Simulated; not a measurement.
# K4Se2, r2SCAN: a self-consistent calculation at fixed positions

Program: an electronic-structure code (development build), plane waves with its own PAW datasets. The cell is a known structure type with other elements put in, at an estimated volume, with no exact symmetry. It was generated, and needn't be a real material. It carries a charge of -2 e.

## Input

Lengths are in Å, energies in eV and positions fractional. Keys for the starting density, mixing and convergence are left out.

```yaml
crystal:
  lattice:
    - [2.73388432, 4.7731438, -0.12445377]
    - [-3.12856, 5.00101007, -0.05912597]
    - [-0.10728839, -0.17406839, 9.59839444]
  atoms:
    - { symbol: K, position: [0.995228, 0.997495, 0.986575] }
    - { symbol: K, position: [0.998272, 0.002619, 0.489103] }
    - { symbol: K, position: [0.67995, 0.662229, 0.247939] }
    - { symbol: K, position: [0.324992, 0.323363, 0.744441] }
    - { symbol: Se, position: [0.313451, 0.341919, 0.2438] }
    - { symbol: Se, position: [0.676772, 0.655884, 0.74988] }
kpoints:
  mp_grid: { grid: [4, 4, 2], shift: [0.0, 0.0, 0.0] }
magnetization:
  spin_polarized: false
scf:
  occupations: { method: fermi_dirac }
  lower_state_search: "off"
hamiltonian:
  pseudopotentials: { kind: paw }
  xc: r2scan
total_charge: -2
basis:
  ecutwfc: 500
```

## Result

- Free energy: -17123.4552 eV per cell, -2853.9092 eV per atom (its zero depends on the PAW datasets)
- Energy extrapolated to zero smearing: -17123.3998 eV per cell
- Valence electrons: 70
- k-points at the start of the run: 20
- Spin: not polarised

Electrons near each atom are the smooth valence density's integral over a sphere (radii in Å: K 1.40, Se 1.40). The spheres may overlap, only waves up to 11 Å⁻¹ are summed, and the values aren't ionic charges.

| Atom | Electrons |
|---|---|
| K 1 | 7.82 |
| K 2 | 7.83 |
| K 3 | 7.87 |
| K 4 | 7.87 |
| Se 5 | 14.98 |
| Se 6 | 14.97 |

Long-wave Fourier components of the smooth valence density, as the integral over the cell of the density times exp(-iG·r), in electrons:

| h k l | d, Å | Re | Im |
|---|---|---|---|
| 0 0 1 | 9.591 | 0.39 | 0.14 |
| 0 1 0 | 5.200 | -8.47 | -0.42 |
| 1 1 0 | 4.873 | -8.94 | -0.51 |
| 1 0 0 | 4.846 | -4.00 | 0.01 |
| 0 0 2 | 4.796 | -27.8 | 0.30 |
| 0 1 1 | 4.574 | -11.4 | 0.51 |
| 0 1 -1 | 4.569 | 10.9 | -0.43 |
| 1 1 -1 | 4.413 | -12.3 | -0.12 |
| 1 0 -1 | 4.396 | 12.6 | 0.74 |
| 1 1 1 | 4.279 | 11.8 | 1.14 |
| 1 0 1 | 4.259 | -12.8 | -0.91 |
| 0 1 2 | 3.528 | 29.0 | 2.80 |
| 0 1 -2 | 3.523 | 31.0 | -2.20 |
| 1 1 -2 | 3.485 | 29.2 | -1.62 |

This state isn't known to be the ground state.
